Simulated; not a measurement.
# EuB6, PBE: a self-consistent calculation at fixed positions

Program: an electronic-structure code (development build), plane waves with its own PAW datasets. The cell is strained, with displaced atoms. It was generated, and needn't be a real material.

## Input

Lengths are in Å, energies in eV and positions fractional. Keys for the starting density, mixing and convergence are left out.

```yaml
crystal:
  lattice:
    - [4.193807, -0.001017, 0.014598]
    - [-0.001017, 3.967611, -0.021449]
    - [0.014598, -0.021449, 4.219839]
  atoms:
    - { symbol: Eu, position: [0.989436, 0.003757, 0.00175] }
    - { symbol: B, position: [0.194576, 0.488456, 0.497412] }
    - { symbol: B, position: [0.504394, 0.197003, 0.495102] }
    - { symbol: B, position: [0.794819, 0.509951, 0.485155] }
    - { symbol: B, position: [0.494833, 0.806261, 0.492883] }
    - { symbol: B, position: [0.495169, 0.501115, 0.194783] }
    - { symbol: B, position: [0.505333, 0.503915, 0.773671] }
kpoints:
  mp_grid: { grid: [4, 5, 4], shift: [0.5, 0.0, 0.5] }
magnetization:
  spin_polarized: true
scf:
  occupations: { method: gaussian, width: 0.1757 }
hamiltonian:
  pseudopotentials: { kind: paw }
  xc: pbe
basis:
  ecutwfc: 420
```

## Result

- Free energy: -9704.9351 eV per cell, -1386.4193 eV per atom (its zero depends on the PAW datasets)
- Energy extrapolated to zero smearing: -9704.9148 eV per cell
- Valence electrons: 35
- k-points at the start of the run: 40
- Spin: collinear
- Total spin moment of the cell: about 6.8 μB

Electrons near each atom are the smooth valence density's integral over a sphere (radii in Å: Eu 1.40, B 1.15). The spheres may overlap, only waves up to 11 Å⁻¹ are summed, and the values aren't ionic charges. The spin moments are the program's own, from other spheres that don't overlap.

| Atom | Electrons | Spin moment, μB |
|---|---|---|
| Eu 1 | 14.76 | 6.62 |
| B 2 | 3.53 | 0.00 |
| B 3 | 3.81 | 0.00 |
| B 4 | 3.64 | 0.00 |
| B 5 | 3.79 | 0.00 |
| B 6 | 3.47 | 0.00 |
| B 7 | 3.63 | 0.00 |

Long-wave Fourier components of the smooth valence density, as the integral over the cell of the density times exp(-iG·r), in electrons:

| h k l | d, Å | Re | Im |
|---|---|---|---|
| 0 0 1 | 4.220 | 5.01 | -0.42 |
| 1 0 0 | 4.194 | 5.23 | 0.86 |
| 0 1 0 | 3.967 | 5.36 | -0.25 |
| 1 0 1 | 2.985 | 11.0 | 0.48 |
| 1 0 -1 | 2.964 | 10.8 | 0.74 |
| 0 1 -1 | 2.906 | 10.5 | -0.12 |
| 1 -1 0 | 2.883 | 10.3 | 0.84 |
| 1 1 0 | 2.881 | 10.1 | 0.31 |
| 0 1 1 | 2.875 | 10.4 | -0.26 |
| 1 -1 1 | 2.394 | 9.36 | 0.77 |
| 1 1 -1 | 2.383 | 9.47 | 0.31 |
| 1 1 1 | 2.376 | 9.42 | 0.39 |
| 1 -1 -1 | 2.367 | 9.21 | 0.69 |
| 0 0 2 | 2.110 | 8.00 | -0.14 |

This state isn't known to be the ground state.
